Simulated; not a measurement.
# Li3In2, r2SCAN: a self-consistent calculation at fixed positions

Program: an electronic-structure code (development build), plane waves with its own PAW datasets. The cell is disordered. It was generated, and needn't be a real material.

## Input

Lengths are in Å, energies in eV and positions fractional. Keys for the starting density, mixing and convergence are left out.

```yaml
crystal:
  lattice:
    - [4.161506, -0.864171, -0.05083]
    - [0.514618, 4.75312, -0.085846]
    - [-0.139731, -0.039952, 5.047827]
  atoms:
    - { symbol: Li, position: [0.215623, 0.797896, 0.708749] }
    - { symbol: Li, position: [0.674271, 0.545732, 0.489307] }
    - { symbol: Li, position: [0.128397, 0.220777, 0.404221] }
    - { symbol: In, position: [0.745655, 0.865883, 0.053425] }
    - { symbol: In, position: [0.402658, 0.326225, 0.933054] }
kpoints:
  mp_grid: { grid: [4, 4, 4], shift: [0.5, 0.5, 0.0] }
magnetization:
  spin_polarized: false
scf:
  occupations: { method: fermi_dirac }
  lower_state_search: "off"
hamiltonian:
  pseudopotentials: { kind: paw }
  xc: r2scan
basis:
  ecutwfc: 500
```

## Result

- Free energy: -11839.1602 eV per cell, -2367.8320 eV per atom (its zero depends on the PAW datasets)
- Energy extrapolated to zero smearing: -11839.1269 eV per cell
- Valence electrons: 35
- k-points at the start of the run: 32
- Spin: not polarised

Electrons near each atom are the smooth valence density's integral over a sphere (radii in Å: Li 1.40, In 1.40). The spheres may overlap, only waves up to 11 Å⁻¹ are summed, and the values aren't ionic charges.

| Atom | Electrons |
|---|---|
| Li 1 | 2.75 |
| Li 2 | 2.67 |
| Li 3 | 2.64 |
| In 4 | 11.50 |
| In 5 | 11.55 |

Long-wave Fourier components of the smooth valence density, as its integral over the cell times exp(-iG·r), in electrons:

| h k l | d, Å | Re | Im |
|---|---|---|---|
| 0 0 1 | 5.044 | 14.6 | 1.63 |
| 0 1 0 | 4.757 | 0.97 | -0.84 |
| 1 0 0 | 4.227 | -7.21 | 2.30 |
| 0 1 -1 | 3.518 | 0.88 | 2.68 |
| 0 1 1 | 3.406 | 5.45 | -3.27 |
| 1 -1 0 | 3.325 | 14.7 | 0.57 |
| 1 0 -1 | 3.306 | -12.4 | 6.33 |
| 1 0 1 | 3.177 | -0.82 | 0.31 |
| 1 1 0 | 3.017 | -5.72 | 9.10 |
| 1 -1 -1 | 2.788 | 4.30 | 3.76 |
| 1 -1 1 | 2.765 | 12.5 | 0.71 |
| 1 1 -1 | 2.647 | -3.53 | 9.38 |
| 1 1 1 | 2.534 | -7.19 | 15.6 |
| 0 0 2 | 2.522 | 9.72 | 1.66 |

This state isn't known to be the ground state.
